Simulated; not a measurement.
# Mn2Fe4O8, RPBE +U: a self-consistent calculation at fixed positions

Program: an electronic-structure code (development build), plane waves with its own PAW datasets. The cell is strained, with displaced atoms. It was generated, and needn't be a real material.

## Input

Lengths are in Å, energies in eV and positions fractional. Keys for the starting density, mixing and convergence are left out.

```yaml
crystal:
  lattice:
    - [-0.086338, 4.155858, 4.332567]
    - [4.290402, -0.053027, 4.299256]
    - [4.263295, 4.095441, -0.025921]
  atoms:
    - { symbol: Mn, position: [0.010033, 0.006949, 0.004451] }
    - { symbol: Mn, position: [0.24448, 0.23866, 0.270733] }
    - { symbol: Fe, position: [0.623725, 0.640218, 0.613296] }
    - { symbol: Fe, position: [0.139954, 0.628955, 0.616063] }
    - { symbol: Fe, position: [0.60179, 0.627153, 0.140548] }
    - { symbol: Fe, position: [0.631276, 0.131322, 0.612642] }
    - { symbol: O, position: [0.379741, 0.374609, 0.368919] }
    - { symbol: O, position: [0.36562, 0.878756, 0.880415] }
    - { symbol: O, position: [0.370478, 0.36729, 0.881471] }
    - { symbol: O, position: [0.862601, 0.388389, 0.877694] }
    - { symbol: O, position: [0.881424, 0.352869, 0.373984] }
    - { symbol: O, position: [0.865716, 0.869627, 0.886311] }
    - { symbol: O, position: [0.36758, 0.886171, 0.375745] }
    - { symbol: O, position: [0.904744, 0.873828, 0.360503] }
kpoints:
  mp_grid: { grid: [4, 4, 4], shift: [0.0, 0.5, 0.0] }
magnetization:
  spin_polarized: false
scf:
  occupations: { method: methfessel_paxton, width: 0.0279 }
  lower_state_search: "off"
hamiltonian:
  pseudopotentials: { kind: paw }
  xc: rpbe
  hubbard:
    projectors: atomic
    sites:
      - { species: Fe, l: d, u_eff: 4.65 }
      - { species: Mn, l: d, u_eff: 2.82 }
basis:
  ecutwfc: 420
```

## Result

- Free energy: -30276.7712 eV per cell, -2162.6265 eV per atom (its zero depends on the PAW datasets)
- Energy extrapolated to zero smearing: -30276.7714 eV per cell
- Valence electrons: 142
- k-points at the start of the run: 32
- Spin: not polarised

Electrons near each atom are the smooth valence density's integral over a sphere (radii in Å: Mn 1.40, Fe 1.40, O 0.95). The spheres may overlap, only waves up to 11 Å⁻¹ are summed, and the values aren't ionic charges.

| Atom | Electrons |
|---|---|
| Mn 1 | 15.65 |
| Mn 2 | 15.80 |
| Fe 3 | 15.39 |
| Fe 4 | 15.56 |
| Fe 5 | 15.58 |
| Fe 6 | 15.54 |
| O 7 | 5.70 |
| O 8 | 5.68 |
| O 9 | 5.61 |
| O 10 | 5.63 |
| O 11 | 5.67 |
| O 12 | 5.60 |
| O 13 | 5.73 |
| O 14 | 5.70 |

Eigenvalues of the Hubbard occupation matrices (for one spin):

- Mn 1 3d: 0.39 0.41 0.42 0.83 0.94
- Mn 2 3d: 0.39 0.41 0.43 0.84 0.93
- Fe 3 3d: 0.18 0.26 0.98 0.98 0.99
- Fe 4 3d: 0.21 0.27 0.97 0.98 0.98
- Fe 5 3d: 0.23 0.25 0.97 0.98 0.98
- Fe 6 3d: 0.21 0.26 0.98 0.98 0.98

Long-wave Fourier components of the smooth valence density, as the integral over the cell of the density times exp(-iG·r), in electrons:

| h k l | d, Å | Re | Im |
|---|---|---|---|
| 1 0 0 | 4.994 | -7.72 | 3.19 |
| 0 1 0 | 4.944 | -4.40 | 6.62 |
| 0 0 1 | 4.898 | -10.2 | 2.55 |
| 1 1 1 | 4.861 | -7.71 | -9.22 |
| 1 1 0 | 4.329 | 3.97 | -2.58 |
| 0 1 1 | 4.319 | 0.24 | -0.23 |
| 1 0 1 | 4.151 | 0.32 | 0.12 |
| 1 0 -1 | 3.078 | 21.2 | -0.16 |
| 1 2 1 | 3.037 | 20.3 | 1.27 |
| 1 -1 0 | 3.034 | 20.5 | 1.39 |
| 2 1 1 | 2.998 | 20.0 | 0.09 |
| 0 1 -1 | 2.994 | 20.1 | 0.95 |
| 1 1 2 | 2.954 | 20.0 | -2.33 |
| 1 -1 -1 | 2.625 | 23.4 | 24.4 |

This state isn't known to be the ground state. Spin polarisation was switched off, and a magnetic state may lie much lower.
